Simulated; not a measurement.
# Nb5Pd4P4, PBEsol: a self-consistent calculation at fixed positions

Program: an electronic-structure code (development build), plane waves with its own PAW datasets. The cell is strained, with displaced atoms. It was generated, and needn't be a real material.

## Input

Lengths are in Å, energies in eV and positions fractional. Keys for the starting density, mixing and convergence are left out.

```yaml
crystal:
  lattice:
    - [-0.003828, 0.005685, 3.635356]
    - [5.150567, -5.131557, 1.8042]
    - [5.149875, 5.127037, -1.815047]
  atoms:
    - { symbol: Nb, position: [0.017369, 0.99241, 0.000138] }
    - { symbol: Nb, position: [0.388508, 0.933778, 0.683946] }
    - { symbol: Nb, position: [0.311152, 0.303214, 0.930614] }
    - { symbol: Nb, position: [0.617679, 0.05982, 0.313303] }
    - { symbol: Nb, position: [0.684383, 0.690084, 0.060676] }
    - { symbol: Pd, position: [0.119598, 0.283737, 0.520143] }
    - { symbol: Pd, position: [0.397086, 0.481777, 0.284421] }
    - { symbol: Pd, position: [0.890512, 0.70323, 0.484355] }
    - { symbol: Pd, position: [0.58913, 0.513909, 0.707172] }
    - { symbol: P, position: [0.255564, 0.809154, 0.304684] }
    - { symbol: P, position: [0.092583, 0.686925, 0.824983] }
    - { symbol: P, position: [0.744319, 0.181207, 0.700586] }
    - { symbol: P, position: [0.94862, 0.301813, 0.174637] }
kpoints:
  mp_grid: { grid: [5, 3, 3], shift: [0.0, 0.0, 0.5] }
magnetization:
  spin_polarized: false
scf:
  occupations: { method: fermi_dirac, width: 0.0383 }
  lower_state_search: "off"
hamiltonian:
  pseudopotentials: { kind: paw }
  xc: pbesol
basis:
  ecutwfc: 420
```

## Result

- Free energy: -53074.8001 eV per cell, -4082.6769 eV per atom (its zero depends on the PAW datasets)
- Energy extrapolated to zero smearing: -53074.7877 eV per cell
- Valence electrons: 157
- k-points at the start of the run: 23
- Spin: not polarised

Electrons near each atom are the smooth valence density's integral over a sphere (radii in Å: Nb 1.40, Pd 1.40, P 1.39). The spheres may overlap, only waves up to 11 Å⁻¹ are summed, and the values aren't ionic charges.

| Atom | Electrons |
|---|---|
| Nb 1 | 11.64 |
| Nb 2 | 11.41 |
| Nb 3 | 11.47 |
| Nb 4 | 11.39 |
| Nb 5 | 11.50 |
| Pd 6 | 17.68 |
| Pd 7 | 17.68 |
| Pd 8 | 17.68 |
| Pd 9 | 17.70 |
| P 10 | 5.24 |
| P 11 | 5.25 |
| P 12 | 5.29 |
| P 13 | 5.16 |

Long-wave Fourier components of the smooth valence density, as its integral over the cell times exp(-iG·r), in electrons:

| h k l | d, Å | Re | Im |
|---|---|---|---|
| 0 1 0 | 7.274 | -16.3 | 0.02 |
| 0 0 1 | 7.268 | -16.3 | 0.80 |
| 0 1 1 | 5.150 | 10.3 | 0.40 |
| 0 1 -1 | 5.132 | 8.31 | 0.52 |
| 0 2 0 | 3.637 | 3.09 | -0.94 |
| 0 0 2 | 3.634 | 3.87 | -1.43 |
| 1 0 -1 | 3.430 | -5.68 | 0.20 |
| 1 0 0 | 3.430 | -7.93 | -2.80 |
| 1 1 0 | 3.426 | -7.56 | 0.12 |
| 1 1 -1 | 3.423 | -5.15 | -1.03 |
| 0 2 1 | 3.257 | 3.48 | 0.59 |
| 0 1 2 | 3.255 | 14.3 | 1.96 |
| 0 2 -1 | 3.248 | 12.7 | 2.56 |
| 0 1 -2 | 3.246 | 5.27 | 0.15 |

This state isn't known to be the ground state.
